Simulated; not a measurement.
# P2Tl2S8, a composed functional: a self-consistent calculation at fixed positions

Program: an electronic-structure code (development build), plane waves with its own PAW datasets. The cell is a known structure type with other elements put in, at an estimated volume. It was generated, and needn't be a real material.

## Input

Lengths are in Å, energies in eV and positions fractional. Keys for the starting density, mixing and convergence are left out.

```yaml
crystal:
  lattice:
    - [3.194682, 4.74317, 0.0]
    - [3.194682, -4.74317, 0.0]
    - [0.0, 0.0, -8.374272]
  atoms:
    - { symbol: P, position: [0.358, 0.642, 0.75] }
    - { symbol: P, position: [0.642, 0.358, 0.25] }
    - { symbol: Tl, position: [0.0, 0.0, 0.0] }
    - { symbol: Tl, position: [0.0, 0.0, 0.5] }
    - { symbol: S, position: [0.706, 0.766, 0.75] }
    - { symbol: S, position: [0.294, 0.234, 0.25] }
    - { symbol: S, position: [0.766, 0.706, 0.25] }
    - { symbol: S, position: [0.234, 0.294, 0.75] }
    - { symbol: S, position: [0.246, 0.754, 0.93] }
    - { symbol: S, position: [0.754, 0.246, 0.43] }
    - { symbol: S, position: [0.754, 0.246, 0.07] }
    - { symbol: S, position: [0.246, 0.754, 0.57] }
kpoints:
  mp_grid: { grid: [4, 4, 2], shift: [0.5, 0.5, 0.0] }
magnetization:
  spin_polarized: false
scf:
  occupations: { method: fermi_dirac, width: 0.111 }
  lower_state_search: "off"
hamiltonian:
  pseudopotentials: { kind: paw }
  xc: { exchange: slater, correlation: pbe }
basis:
  ecutwfc: 420
```

## Result

- Free energy: -30341.9431 eV per cell, -2528.4953 eV per atom (its zero depends on the PAW datasets)
- Energy extrapolated to zero smearing: -30341.8790 eV per cell
- Valence electrons: 84
- k-points at the start of the run: 12
- Spin: not polarised

Electrons near each atom are the smooth valence density's integral over a sphere (radii in Å: P 1.39, Tl 1.40, S 1.32). The spheres may overlap, only waves up to 11 Å⁻¹ are summed, and the values aren't ionic charges.

| Atom | Electrons |
|---|---|
| P 1 | 7.12 |
| P 2 | 7.12 |
| Tl 3 | 11.43 |
| Tl 4 | 11.43 |
| S 5 | 5.65 |
| S 6 | 5.65 |
| S 7 | 5.65 |
| S 8 | 5.65 |
| S 9 | 5.70 |
| S 10 | 5.70 |
| S 11 | 5.70 |
| S 12 | 5.70 |

Long-wave Fourier components of the smooth valence density, as its integral over the cell times exp(-iG·r), in electrons:

| h k l | d, Å | Re | Im |
|---|---|---|---|
| 0 1 0 | 5.299 | 14.8 | 0.00 |
| 1 0 0 | 5.299 | 14.8 | 0.00 |
| 1 -1 0 | 4.743 | 16.5 | 0.00 |
| 0 1 1 | 4.478 | -11.9 | 0.00 |
| 0 1 -1 | 4.478 | 11.9 | 0.00 |
| 1 0 1 | 4.478 | 11.9 | 0.00 |
| 1 0 -1 | 4.478 | -11.9 | 0.00 |
| 0 0 2 | 4.187 | 6.68 | 0.00 |
| 1 -1 1 | 4.127 | -10.7 | 0.00 |
| 1 -1 -1 | 4.127 | 10.7 | 0.00 |
| 0 1 2 | 3.285 | 18.8 | 0.00 |
| 0 1 -2 | 3.285 | 18.8 | 0.00 |
| 1 0 2 | 3.285 | 18.8 | 0.00 |
| 1 0 -2 | 3.285 | 18.8 | 0.00 |

This state isn't known to be the ground state.
